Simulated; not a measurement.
# Br6PdRb2, r2SCAN: a self-consistent calculation at fixed positions

Program: an electronic-structure code (development build), plane waves with its own PAW datasets. The cell is a known structure type with other elements put in, at an estimated volume. It was generated, and needn't be a real material.

## Input

Lengths are in Å, energies in eV and positions fractional. Keys for the starting density, mixing and convergence are left out.

```yaml
crystal:
  lattice:
    - [0.0, 5.193853, 5.193853]
    - [5.193853, 0.0, 5.193853]
    - [5.193853, 5.193853, 0.0]
  atoms:
    - { symbol: Br, position: [0.762, 0.238, 0.238] }
    - { symbol: Br, position: [0.238, 0.762, 0.238] }
    - { symbol: Br, position: [0.238, 0.762, 0.762] }
    - { symbol: Br, position: [0.762, 0.238, 0.762] }
    - { symbol: Br, position: [0.238, 0.238, 0.762] }
    - { symbol: Br, position: [0.762, 0.762, 0.238] }
    - { symbol: Pd, position: [0.0, 0.0, 0.0] }
    - { symbol: Rb, position: [0.25, 0.25, 0.25] }
    - { symbol: Rb, position: [0.75, 0.75, 0.75] }
kpoints:
  mp_grid: { grid: [3, 3, 3], shift: [0.0, 0.0, 0.0] }
magnetization:
  spin_polarized: false
scf:
  occupations: { method: gaussian, width: 0.0152 }
  lower_state_search: "off"
hamiltonian:
  pseudopotentials: { kind: paw }
  xc: r2scan
basis:
  ecutwfc: 500
```

## Result

- Free energy: -30309.2256 eV per cell, -3367.6917 eV per atom (its zero depends on the PAW datasets)
- Energy extrapolated to zero smearing: -30309.2256 eV per cell
- Valence electrons: 78
- k-points at the start of the run: 4
- Spin: not polarised

Electrons near each atom are the smooth valence density's integral over a sphere (radii in Å: Br 1.40, Pd 1.40, Rb 1.40). The spheres may overlap, only waves up to 11 Å⁻¹ are summed, and the values aren't ionic charges.

| Atom | Electrons |
|---|---|
| Br 1 | 6.08 |
| Br 2 | 6.08 |
| Br 3 | 6.08 |
| Br 4 | 6.08 |
| Br 5 | 6.08 |
| Br 6 | 6.08 |
| Pd 7 | 17.37 |
| Rb 8 | 7.44 |
| Rb 9 | 7.44 |

Long-wave Fourier components of the smooth valence density, as its integral over the cell times exp(-iG·r), in electrons:

| h k l | d, Å | Re | Im |
|---|---|---|---|
| 0 0 1 | 5.997 | 18.4 | 0.00 |
| 0 1 0 | 5.997 | 18.4 | 0.00 |
| 1 0 0 | 5.997 | 18.4 | 0.00 |
| 1 1 1 | 5.997 | 18.4 | 0.00 |
| 0 1 1 | 5.194 | 12.5 | 0.00 |
| 1 0 1 | 5.194 | 12.5 | 0.00 |
| 1 1 0 | 5.194 | 12.5 | 0.00 |
| 0 1 -1 | 3.673 | 15.7 | 0.00 |
| 1 0 -1 | 3.673 | 15.7 | 0.00 |
| 1 1 2 | 3.673 | 15.7 | 0.00 |
| 1 2 1 | 3.673 | 15.7 | 0.00 |
| 1 -1 0 | 3.673 | 15.7 | 0.00 |
| 2 1 1 | 3.673 | 15.7 | 0.00 |
| 0 1 2 | 3.132 | 11.4 | 0.00 |

This state isn't known to be the ground state.
